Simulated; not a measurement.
# CoS4Hg2Ge, PBE: a self-consistent calculation at fixed positions

Program: an electronic-structure code (development build), plane waves with its own PAW datasets. The cell is a known structure type with other elements put in, then strained and with its atoms displaced. It was generated, and needn't be a real material.

## Input

Lengths are in Å, energies in eV and positions fractional. Keys for the starting density, mixing and convergence are left out.

```yaml
crystal:
  lattice:
    - [0.0073, 5.526799, 0.031834]
    - [5.567525, 0.0073, -0.062604]
    - [2.849305, 2.735578, -5.520093]
  atoms:
    - { symbol: Co, position: [0.988629, 0.006669, 0.001316] }
    - { symbol: S, position: [0.372016, 0.39484, 0.741769] }
    - { symbol: S, position: [0.613022, 0.126065, 0.254992] }
    - { symbol: S, position: [0.86779, 0.876984, 0.720188] }
    - { symbol: S, position: [0.101849, 0.610407, 0.2641] }
    - { symbol: Hg, position: [0.761362, 0.259429, 0.488831] }
    - { symbol: Hg, position: [0.252377, 0.75535, 0.481539] }
    - { symbol: Ge, position: [0.502636, 0.485576, 0.996373] }
kpoints:
  mp_grid: { grid: [4, 4, 3], shift: [0.5, 0.5, 0.5] }
magnetization:
  spin_polarized: false
scf:
  occupations: { method: fermi_dirac }
  lower_state_search: "off"
hamiltonian:
  pseudopotentials: { kind: paw }
  xc: pbe
basis:
  ecutwfc: 420
```

## Result

- Free energy: -40653.6021 eV per cell, -5081.7003 eV per atom (its zero depends on the PAW datasets)
- Energy extrapolated to zero smearing: -40653.4544 eV per cell
- Valence electrons: 95
- k-points at the start of the run: 24
- Spin: not polarised

Electrons near each atom are the smooth valence density's integral over a sphere (radii in Å: Co 1.39, S 1.32, Hg 1.40, Ge 1.40). The spheres may overlap, only waves up to 11 Å⁻¹ are summed, and the values aren't ionic charges.

| Atom | Electrons |
|---|---|
| Co 1 | 16.27 |
| S 2 | 5.48 |
| S 3 | 5.56 |
| S 4 | 5.53 |
| S 5 | 5.62 |
| Hg 6 | 19.01 |
| Hg 7 | 18.95 |
| Ge 8 | 12.92 |

Long-wave Fourier components of the smooth valence density, as its integral over the cell times exp(-iG·r), in electrons:

| h k l | d, Å | Re | Im |
|---|---|---|---|
| 0 0 1 | 5.503 | -8.12 | -3.08 |
| 0 1 1 | 5.013 | 3.62 | -2.72 |
| 1 0 0 | 4.962 | 4.26 | 1.54 |
| 0 1 0 | 4.923 | 2.24 | -1.59 |
| 1 0 1 | 4.916 | 1.14 | 0.15 |
| 1 1 1 | 3.927 | -4.76 | 1.32 |
| 1 -1 0 | 3.916 | -4.94 | 0.58 |
| 1 -1 -1 | 3.228 | 49.7 | -13.7 |
| 1 1 2 | 3.209 | 50.2 | -7.57 |
| 1 1 0 | 3.185 | 48.2 | 10.2 |
| 1 -1 1 | 3.155 | 47.2 | 14.3 |
| 0 1 2 | 3.096 | 2.45 | -2.91 |
| 1 0 -1 | 3.073 | 2.38 | 1.42 |
| 1 0 2 | 3.041 | 5.68 | 0.36 |

This state isn't known to be the ground state.
